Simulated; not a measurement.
# Mg2Pb2Li4, r2SCAN: a self-consistent calculation at fixed positions

Program: an electronic-structure code (development build), plane waves with its own PAW datasets. The cell is strained, with displaced atoms. It was generated, and needn't be a real material.

## Input

Lengths are in Å, energies in eV and positions fractional. Keys for the starting density, mixing and convergence are left out.

```yaml
crystal:
  lattice:
    - [-3.436444, 6.6723, 3.463371]
    - [3.314811, 0.020206, 3.301326]
    - [3.306823, 3.257242, 0.028194]
  atoms:
    - { symbol: Mg, position: [0.984673, 0.9621, 0.020007] }
    - { symbol: Mg, position: [0.500785, 0.465075, 0.010664] }
    - { symbol: Pb, position: [0.27027, 0.786927, 0.465592] }
    - { symbol: Pb, position: [0.74871, 0.282881, 0.494073] }
    - { symbol: Li, position: [0.116627, 0.374974, 0.260075] }
    - { symbol: Li, position: [0.636655, 0.86379, 0.274168] }
    - { symbol: Li, position: [0.367039, 0.131911, 0.74125] }
    - { symbol: Li, position: [0.887631, 0.590325, 0.746449] }
kpoints:
  mp_grid: { grid: [3, 5, 5], shift: [0.0, 0.0, 0.5] }
magnetization:
  spin_polarized: false
scf:
  occupations: { method: fermi_dirac, width: 0.0149 }
  lower_state_search: "off"
hamiltonian:
  pseudopotentials: { kind: paw }
  xc: r2scan
basis:
  ecutwfc: 500
```

## Result

- Free energy: -28517.1065 eV per cell, -3564.6383 eV per atom (its zero depends on the PAW datasets)
- Energy extrapolated to zero smearing: -28517.1054 eV per cell
- Valence electrons: 60
- k-points at the start of the run: 38
- Spin: not polarised

Electrons near each atom are the smooth valence density's integral over a sphere (radii in Å: Mg 1.40, Pb 1.40, Li 1.40). The spheres may overlap, only waves up to 11 Å⁻¹ are summed, and the values aren't ionic charges.

| Atom | Electrons |
|---|---|
| Mg 1 | 8.85 |
| Mg 2 | 8.83 |
| Pb 3 | 12.20 |
| Pb 4 | 12.23 |
| Li 5 | 2.76 |
| Li 6 | 2.86 |
| Li 7 | 2.82 |
| Li 8 | 2.81 |

Long-wave Fourier components of the smooth valence density, as the integral over the cell of the density times exp(-iG·r), in electrons:

| h k l | d, Å | Re | Im |
|---|---|---|---|
| 1 0 0 | 7.845 | -1.26 | 1.02 |
| 0 1 1 | 3.994 | 1.89 | -0.79 |
| 0 1 0 | 3.964 | -0.27 | -0.25 |
| 1 0 1 | 3.926 | 0.13 | 0.19 |
| 2 0 0 | 3.923 | -3.24 | 3.70 |
| 1 1 1 | 3.829 | -2.41 | 5.64 |
| 1 -1 0 | 3.797 | -3.37 | -5.73 |
| 0 0 1 | 3.784 | -3.58 | -3.82 |
| 1 -1 -1 | 3.340 | 23.5 | -0.43 |
| 1 1 0 | 3.326 | 22.3 | -0.94 |
| 2 0 1 | 3.290 | 23.4 | 0.51 |
| 2 1 1 | 3.068 | 0.27 | 1.28 |
| 1 0 -1 | 3.053 | 2.01 | 0.59 |
| 2 -1 0 | 3.049 | 0.88 | 1.33 |

This state isn't known to be the ground state.
